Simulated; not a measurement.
# Ba2Ag4S4, a composed functional: a self-consistent calculation at fixed positions

Program: an electronic-structure code (development build), plane waves with its own PAW datasets. The cell is strained, with displaced atoms. It was generated, and needn't be a real material.

## Input

Lengths are in Å, energies in eV and positions fractional. Keys for the starting density, mixing and convergence are left out.

```yaml
crystal:
  lattice:
    - [6.627319, 3.835429, -0.030208]
    - [-2.144033, 3.722719, 0.007786]
    - [-0.03116, -0.003243, 7.286482]
  atoms:
    - { symbol: Ba, position: [0.963371, 0.985167, 0.995498] }
    - { symbol: Ba, position: [0.485154, 0.520003, 0.965068] }
    - { symbol: Ag, position: [0.173906, 0.510925, 0.619209] }
    - { symbol: Ag, position: [0.653993, 0.003916, 0.622213] }
    - { symbol: Ag, position: [0.326358, 0.961783, 0.390868] }
    - { symbol: Ag, position: [0.825655, 0.483637, 0.365175] }
    - { symbol: S, position: [0.164411, 0.516413, 0.270041] }
    - { symbol: S, position: [0.652976, 0.004487, 0.24961] }
    - { symbol: S, position: [0.323568, 0.02096, 0.762217] }
    - { symbol: S, position: [0.819267, 0.508778, 0.746424] }
kpoints:
  mp_grid: { grid: [3, 4, 3], shift: [0.5, 0.0, 0.5] }
magnetization:
  spin_polarized: false
scf:
  occupations: { method: gaussian, width: 0.2067 }
  lower_state_search: "off"
hamiltonian:
  pseudopotentials: { kind: paw }
  xc: { exchange: { rpbe: 0.77, rpw86: 0.23 }, correlation: pbe }
basis:
  ecutwfc: 420
```

## Result

- Free energy: -46009.1535 eV per cell, -4600.9154 eV per atom (its zero depends on the PAW datasets)
- Energy extrapolated to zero smearing: -46009.1535 eV per cell
- Valence electrons: 120
- k-points at the start of the run: 19
- Spin: not polarised

Electrons near each atom are the smooth valence density's integral over a sphere (radii in Å: Ba 1.40, Ag 1.40, S 1.32). The spheres may overlap, only waves up to 11 Å⁻¹ are summed, and the values aren't ionic charges.

| Atom | Electrons |
|---|---|
| Ba 1 | 7.40 |
| Ba 2 | 7.44 |
| Ag 3 | 18.03 |
| Ag 4 | 17.99 |
| Ag 5 | 18.04 |
| Ag 6 | 17.98 |
| S 7 | 5.36 |
| S 8 | 5.33 |
| S 9 | 5.40 |
| S 10 | 5.36 |

Long-wave Fourier components of the smooth valence density, as the integral over the cell of the density times exp(-iG·r), in electrons:

| h k l | d, Å | Re | Im |
|---|---|---|---|
| 1 0 0 | 7.657 | -2.62 | -0.14 |
| 0 0 1 | 7.286 | -35.3 | 1.82 |
| 1 0 -1 | 5.299 | -0.61 | 6.86 |
| 1 0 1 | 5.258 | 3.63 | 0.34 |
| 0 1 0 | 4.296 | -0.33 | 3.99 |
| 2 0 0 | 3.829 | -28.9 | 0.48 |
| 1 1 0 | 3.750 | -20.2 | -0.68 |
| 1 -1 0 | 3.743 | -30.8 | 1.77 |
| 0 1 1 | 3.706 | 0.79 | -0.10 |
| 0 1 -1 | 3.695 | -1.27 | -2.31 |
| 0 0 2 | 3.643 | -2.58 | 3.19 |
| 2 0 -1 | 3.400 | 7.65 | 2.68 |
| 2 0 1 | 3.378 | 49.2 | 6.24 |
| 1 -1 -1 | 3.339 | 50.6 | -3.46 |

This state isn't known to be the ground state.
